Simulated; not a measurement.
# Br2N2Ir2, r2SCAN: a self-consistent calculation at fixed positions

Program: an electronic-structure code (development build), plane waves with its own PAW datasets. The cell is a known structure type with other elements put in, at an estimated volume. It was generated, and needn't be a real material.

## Input

Lengths are in Å, energies in eV and positions fractional. Keys for the starting density, mixing and convergence are left out.

```yaml
crystal:
  lattice:
    - [3.99329584, 0.0, 0.0]
    - [0.0, 3.45432427, 0.0]
    - [0.0, 0.0, 8.38529008]
  atoms:
    - { symbol: Br, position: [0.25, 0.25, 0.3393] }
    - { symbol: Br, position: [0.75, 0.75, 0.6607] }
    - { symbol: "N", position: [0.25, 0.25, 0.959] }
    - { symbol: "N", position: [0.75, 0.75, 0.041] }
    - { symbol: Ir, position: [0.25, 0.75, 0.1] }
    - { symbol: Ir, position: [0.75, 0.25, 0.9] }
kpoints:
  mp_grid: { grid: [5, 5, 2], shift: [0.0, 0.0, 0.5] }
magnetization:
  spin_polarized: false
scf:
  occupations: { method: fermi_dirac }
  lower_state_search: "off"
hamiltonian:
  pseudopotentials: { kind: paw }
  xc: r2scan
basis:
  ecutwfc: 500
```

## Result

- Free energy: -30250.5482 eV per cell, -5041.7580 eV per atom (its zero depends on the PAW datasets)
- Energy extrapolated to zero smearing: -30250.4876 eV per cell
- Valence electrons: 58
- k-points at the start of the run: 9
- Spin: not polarised

Electrons near each atom are the smooth valence density's integral over a sphere (radii in Å: Br 1.40, N 1.02, Ir 1.40). The spheres may overlap, only waves up to 11 Å⁻¹ are summed, and the values aren't ionic charges.

| Atom | Electrons |
|---|---|
| Br 1 | 6.05 |
| Br 2 | 6.05 |
| N 3 | 4.92 |
| N 4 | 4.92 |
| Ir 5 | 16.11 |
| Ir 6 | 16.11 |

Long-wave Fourier components of the smooth valence density, as its integral over the cell times exp(-iG·r), in electrons:

| h k l | d, Å | Re | Im |
|---|---|---|---|
| 0 0 1 | 8.385 | 27.9 | 0.00 |
| 0 0 2 | 4.193 | 10.9 | 0.00 |
| 1 0 1 | 3.605 | -17.8 | 0.00 |
| 1 0 -1 | 3.605 | 17.8 | 0.00 |
| 0 1 1 | 3.194 | 8.67 | 0.00 |
| 0 1 -1 | 3.194 | -8.67 | 0.00 |
| 1 0 2 | 2.892 | -10.2 | 0.00 |
| 1 0 -2 | 2.892 | 10.2 | 0.00 |
| 0 0 3 | 2.795 | 3.86 | 0.00 |
| 0 1 2 | 2.666 | 23.5 | 0.00 |
| 0 1 -2 | 2.666 | -23.5 | 0.00 |
| 1 1 0 | 2.612 | 7.06 | 0.00 |
| 1 -1 0 | 2.612 | -7.06 | 0.00 |
| 1 1 1 | 2.494 | 9.59 | 0.00 |

This state isn't known to be the ground state.
